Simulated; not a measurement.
# Ru2F6, r2SCAN +U with spin-orbit coupling: a self-consistent calculation at fixed positions

Program: an electronic-structure code (development build), plane waves with its own PAW datasets. The cell is strained, with displaced atoms. It was generated, and needn't be a real material.

## Input

Lengths are in Å, energies in eV and positions fractional. Keys for the starting density, mixing and convergence are left out.

```yaml
crystal:
  lattice:
    - [0.041181, -2.866884, 4.077482]
    - [2.187118, -1.674931, -4.066224]
    - [3.210828, 1.73389, 4.160622]
  atoms:
    - { symbol: Ru, position: [0.007799, 0.992601, 0.965226], spin: 2, spin_axis: [0.58019, 0.31331, 0.75181] }
    - { symbol: Ru, position: [0.480777, 0.525371, 0.499931], spin: -2, spin_axis: [0.58019, 0.31331, 0.75181] }
    - { symbol: F, position: [0.381679, 0.880454, 0.746492] }
    - { symbol: F, position: [0.072793, 0.251812, 0.783549] }
    - { symbol: F, position: [0.705657, 0.63315, 0.79961] }
    - { symbol: F, position: [0.579542, 0.061046, 0.243126] }
    - { symbol: F, position: [0.880488, 0.70072, 0.203971] }
    - { symbol: F, position: [0.278278, 0.462045, 0.270146] }
kpoints:
  mp_grid: { grid: [4, 5, 4], shift: [0.5, 0.5, 0.0] }
magnetization:
  noncollinear: true
  spin_orbit: true
scf:
  occupations: { method: fermi_dirac }
hamiltonian:
  pseudopotentials: { kind: paw_fr }
  xc: r2scan
  hubbard:
    projectors: all-electron-ortho-atomic
    sites: [{ species: Ru, l: d, u_eff: 1.82 }]
basis:
  ecutwfc: 500
```

## Result

- Free energy: -16619.6511 eV per cell, -2077.4564 eV per atom (its zero depends on the PAW datasets)
- Energy extrapolated to zero smearing: -16619.6509 eV per cell
- Valence electrons: 74
- k-points at the start of the run: 80
- Spin: spinor wavefunctions
- Total spin moment of the cell: about (0.0, 0.0, 0.0) μB

Electrons near each atom are the smooth valence density's integral over a sphere (radii in Å: Ru 1.40, F 0.96). The spheres may overlap, only waves up to 11 Å⁻¹ are summed, and the values aren't ionic charges. The spin moments are the program's own, under a smooth weight round each atom that overlaps its neighbours', so an atom can show some of a neighbour's spin and they needn't add up to the total.

| Atom | Electrons | Spin moment (x, y, z), μB |
|---|---|---|
| Ru 1 | 15.67 | 0.42, 0.23, 0.55 |
| Ru 2 | 15.66 | -0.43, -0.21, -0.54 |
| F 3 | 6.92 | -0.04, -0.02, -0.05 |
| F 4 | 6.81 | 0.09, 0.05, 0.11 |
| F 5 | 6.81 | 0.00, 0.00, 0.00 |
| F 6 | 6.70 | 0.00, 0.00, 0.00 |
| F 7 | 6.73 | 0.02, 0.02, 0.03 |
| F 8 | 6.82 | -0.08, -0.04, -0.10 |

Eigenvalues of the Hubbard occupation matrices (spin and orbital together):

- Ru 1 4d: 0.16 0.26 0.28 0.28 0.30 0.97 0.98 0.98 0.98 0.99
- Ru 2 4d: 0.18 0.23 0.27 0.30 0.31 0.98 0.98 0.98 0.98 0.99

Long-wave Fourier components of the smooth valence density, as its integral over the cell times exp(-iG·r), in electrons:

| h k l | d, Å | Re | Im |
|---|---|---|---|
| 0 0 1 | 4.691 | 4.12 | 2.43 |
| 1 0 0 | 4.208 | -2.61 | -1.79 |
| 1 -1 1 | 4.093 | 0.96 | -0.85 |
| 0 1 0 | 4.073 | -1.70 | 7.12 |
| 0 1 -1 | 3.750 | 21.5 | -4.34 |
| 1 0 1 | 3.680 | 25.5 | 7.90 |
| 1 -1 0 | 3.605 | 22.2 | 5.47 |
| 1 0 -1 | 2.774 | 17.1 | 0.42 |
| 1 -1 2 | 2.739 | 13.0 | 5.31 |
| 0 1 1 | 2.669 | 15.4 | 4.45 |
| 1 1 0 | 2.527 | 3.07 | -2.70 |
| 2 -1 1 | 2.491 | -0.91 | 1.30 |
| 1 -2 1 | 2.454 | 2.16 | 4.09 |
| 0 1 -2 | 2.405 | -2.69 | -1.63 |

This state isn't known to be the ground state.
